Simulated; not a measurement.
# FeCoTi6O14, r2SCAN: a self-consistent calculation at fixed positions

Program: an electronic-structure code (development build), plane waves with its own PAW datasets. The cell is a crystal's, with a point defect. It was generated, and needn't be a real material.

## Input

Lengths are in Å, energies in eV and positions fractional. Keys for the starting density, mixing and convergence are left out.

```yaml
crystal:
  lattice:
    - [-0.042228, 5.638629, -0.014232]
    - [5.019002, -1.455792, 3.067697]
    - [5.010651, 1.379094, -3.088883]
  atoms:
    - { symbol: Fe, position: [0.349177, 0.662943, 0.325529] }
    - { symbol: Co, position: [0.832595, 0.67276, 0.340815] }
    - { symbol: Ti, position: [0.358227, 0.198643, 0.784844] }
    - { symbol: Ti, position: [0.836828, 0.19137, 0.793947] }
    - { symbol: Ti, position: [0.430282, 0.12866, 0.322226] }
    - { symbol: Ti, position: [0.935477, 0.129038, 0.342259] }
    - { symbol: Ti, position: [0.438038, 0.680225, 0.863588] }
    - { symbol: Ti, position: [0.955194, 0.65947, 0.890528] }
    - { symbol: O, position: [0.499266, 0.997163, 0.00154] }
    - { symbol: O, position: [0.99782, 0.008011, 0.010449] }
    - { symbol: O, position: [0.314328, 0.923324, 0.681136] }
    - { symbol: O, position: [0.812234, 0.904348, 0.703008] }
    - { symbol: O, position: [0.319302, 0.345283, 0.084399] }
    - { symbol: O, position: [0.816137, 0.296418, 0.086163] }
    - { symbol: O, position: [0.110109, 0.870664, 0.436585] }
    - { symbol: O, position: [0.601239, 0.872528, 0.423455] }
    - { symbol: O, position: [0.104673, 0.550573, 0.127853] }
    - { symbol: O, position: [0.611048, 0.573868, 0.118833] }
    - { symbol: O, position: [0.191535, 0.251721, 0.493265] }
    - { symbol: O, position: [0.687713, 0.271003, 0.493758] }
    - { symbol: O, position: [0.19006, 0.490432, 0.722816] }
    - { symbol: O, position: [0.680558, 0.496364, 0.731134] }
kpoints:
  mp_grid: { grid: [4, 4, 4], shift: [0.0, 0.0, 0.0] }
magnetization:
  spin_polarized: false
scf:
  occupations: { method: fermi_dirac, width: 0.126 }
  lower_state_search: "off"
hamiltonian:
  pseudopotentials: { kind: paw }
  xc: r2scan
total_charge: 1
basis:
  ecutwfc: 500
```

## Result

- Free energy: -32633.1782 eV per cell, -1483.3263 eV per atom (its zero depends on the PAW datasets)
- Energy extrapolated to zero smearing: -32632.9781 eV per cell
- Valence electrons: 188
- k-points at the start of the run: 36
- Spin: not polarised

Electrons near each atom are the smooth valence density's integral over a sphere (radii in Å: Fe 1.40, Co 1.39, Ti 1.40, O 0.95). The spheres may overlap, only waves up to 11 Å⁻¹ are summed, and the values aren't ionic charges.

| Atom | Electrons |
|---|---|
| Fe 1 | 15.94 |
| Co 2 | 16.80 |
| Ti 3 | 11.88 |
| Ti 4 | 12.00 |
| Ti 5 | 12.39 |
| Ti 6 | 12.27 |
| Ti 7 | 12.48 |
| Ti 8 | 12.28 |
| O 9 | 5.88 |
| O 10 | 5.80 |
| O 11 | 5.97 |
| O 12 | 5.92 |
| O 13 | 5.92 |
| O 14 | 5.92 |
| O 15 | 5.81 |
| O 16 | 5.81 |
| O 17 | 5.87 |
| O 18 | 5.81 |
| O 19 | 5.82 |
| O 20 | 5.82 |
| O 21 | 5.75 |
| O 22 | 5.74 |

Long-wave Fourier components of the smooth valence density, as its integral over the cell times exp(-iG·r), in electrons:

| h k l | d, Å | Re | Im |
|---|---|---|---|
| 0 0 1 | 5.252 | -3.56 | -7.29 |
| 0 1 0 | 5.232 | -2.21 | 6.24 |
| 1 0 0 | 5.115 | -1.89 | 1.11 |
| 0 1 1 | 5.014 | -1.33 | 2.53 |
| 1 -1 0 | 4.593 | 0.96 | 1.42 |
| 1 0 1 | 4.549 | 1.13 | -1.21 |
| 1 -1 -1 | 3.609 | -4.24 | 5.26 |
| 1 1 1 | 3.553 | -0.08 | 3.98 |
| 1 -1 1 | 3.324 | -2.42 | 0.19 |
| 1 0 -1 | 3.153 | -0.77 | 0.55 |
| 1 1 0 | 3.130 | -0.90 | 0.08 |
| 0 1 -1 | 3.075 | -19.7 | -7.42 |
| 0 1 2 | 2.942 | -10.6 | 2.09 |
| 0 2 1 | 2.932 | -4.57 | 1.58 |

This state isn't known to be the ground state.
